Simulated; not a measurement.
# O2NaCu, CAM-B3LYP: a self-consistent calculation at fixed positions

Program: an electronic-structure code (development build), plane waves with its own PAW datasets. The cell matches entry 1527508 of the Crystallography Open Database, at 0.975 times its volume per atom.

## Input

Lengths are in Å, energies in eV and positions fractional. Keys for the starting density, mixing and convergence are left out.

```yaml
crystal:
  lattice:
    - [2.724902, 0.0, 0.0]
    - [1.362094, 5.202025, 0.0]
    - [1.360984, -0.033288, 3.150148]
  atoms:
    - { symbol: O, position: [0.425, 0.23, 0.92] }
    - { symbol: O, position: [0.575, 0.77, 0.08] }
    - { symbol: Na, position: [0.0, 0.5, 0.5] }
    - { symbol: Cu, position: [0.0, 0.0, 0.0], spin: 1.0 }
kpoints:
  mp_grid: { grid: [5, 2, 3], shift: [0, 0, 0] }
magnetization:
  spin_polarized: true
scf:
  occupations: { method: fermi_dirac }
hamiltonian:
  pseudopotentials: { kind: paw }
  xc: cam_b3lyp
basis:
  ecutwfc: 420
```

## Result

The hybrid ran on the mesh above. Its free energy and density were then corrected to a 7×4×6 mesh, by adding the change that a BLYP run showed between the two meshes.

- Free energy: -9259.9559 eV per cell, -2314.9890 eV per atom (its zero depends on the PAW datasets)
- Valence electrons: 40
- k-points at the start of the run: 16
- Spin: collinear, with every site's spin moment under 0.01 μB

Electrons near each atom are the smooth valence density's integral over a sphere (radii in Å: O 0.95, Na 1.40, Cu 1.40). The spheres may overlap, only waves up to 11 Å⁻¹ are summed, and the values aren't ionic charges.

| Atom | Electrons |
|---|---|
| O 1 | 5.69 |
| O 2 | 5.69 |
| Na 3 | 8.49 |
| Cu 4 | 19.83 |

Long-wave Fourier components of the smooth valence density, as its integral over the cell times exp(-iG·r), in electrons:

| h k l | d, Å | Re | Im |
|---|---|---|---|
| 0 1 0 | 5.202 | 10.5 | 0.00 |
| 0 0 1 | 3.150 | 15.9 | 0.00 |
| 0 1 -1 | 2.707 | 16.9 | 0.00 |
| 0 1 1 | 2.682 | 24.8 | 0.00 |
| 0 2 0 | 2.601 | 11.8 | 0.00 |
| 1 1 0 | 2.434 | 2.57 | 0.00 |
| 1 0 1 | 2.434 | 2.57 | 0.00 |
| 1 0 0 | 2.430 | 12.2 | 0.00 |
| 1 1 1 | 2.429 | 12.2 | 0.00 |
| 1 2 0 | 2.033 | 21.6 | 0.00 |
| 1 -1 1 | 2.032 | 21.6 | 0.00 |
| 1 -1 0 | 2.025 | 8.19 | 0.00 |
| 1 2 1 | 2.024 | 8.18 | 0.00 |
| 0 2 -1 | 2.016 | 0.18 | 0.00 |

This state isn't known to be the ground state.
